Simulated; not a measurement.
# HoC2Co, r2SCAN: a self-consistent calculation at fixed positions

Program: an electronic-structure code (development build), plane waves with its own PAW datasets. The cell is a known structure type with other elements put in, at an estimated volume. It was generated, and needn't be a real material.

## Input

Lengths are in Å, energies in eV and positions fractional. Keys for the starting density, mixing and convergence are left out.

```yaml
crystal:
  lattice:
    - [-3.58294032, 0.0, 0.0]
    - [0.0, -2.26455554, 3.03521001]
    - [0.0, 2.26455554, 3.03521001]
  atoms:
    - { symbol: Ho, position: [0.0, 0.0, 0.0] }
    - { symbol: C, position: [0.5, 0.145, 0.453] }
    - { symbol: C, position: [0.5, 0.453, 0.145] }
    - { symbol: Co, position: [0.5, 0.622, 0.622] }
kpoints:
  mp_grid: { grid: [5, 5, 5], shift: [0.0, 0.0, 0.0] }
magnetization:
  spin_polarized: false
scf:
  occupations: { method: gaussian, width: 0.2535 }
  lower_state_search: standard
hamiltonian:
  pseudopotentials: { kind: paw }
  xc: r2scan
basis:
  ecutwfc: 500
```

## Result

- Free energy: -16964.0198 eV per cell, -4241.0050 eV per atom (its zero depends on the PAW datasets)
- Energy extrapolated to zero smearing: -16963.8289 eV per cell
- Valence electrons: 46
- k-points at the start of the run: 27
- Spin: not polarised

Electrons near each atom are the smooth valence density's integral over a sphere (radii in Å: Ho 1.40, C 1.06, Co 1.39). The spheres may overlap, only waves up to 11 Å⁻¹ are summed, and the values aren't ionic charges.

| Atom | Electrons |
|---|---|
| Ho 1 | 18.95 |
| C 2 | 4.20 |
| C 3 | 4.20 |
| Co 4 | 17.47 |

Long-wave Fourier components of the smooth valence density, as its integral over the cell times exp(-iG·r), in electrons:

| h k l | d, Å | Re | Im |
|---|---|---|---|
| 0 0 1 | 3.630 | 4.37 | 6.61 |
| 0 1 0 | 3.630 | 4.37 | 6.61 |
| 1 0 0 | 3.583 | -4.11 | 0.00 |
| 0 1 1 | 3.035 | 10.2 | -10.0 |
| 1 0 1 | 2.550 | 20.9 | -5.91 |
| 1 0 -1 | 2.550 | 20.9 | 5.91 |
| 1 1 0 | 2.550 | 20.9 | -5.91 |
| 1 -1 0 | 2.550 | 20.9 | 5.91 |
| 1 1 1 | 2.316 | 13.3 | 8.85 |
| 1 -1 -1 | 2.316 | 13.3 | -8.85 |
| 0 1 -1 | 2.265 | 20.1 | 0.00 |
| 1 1 -1 | 1.914 | 0.54 | 0.00 |
| 1 -1 1 | 1.914 | 0.54 | 0.00 |
| 0 1 2 | 1.847 | 15.2 | 7.28 |

This state isn't known to be the ground state.
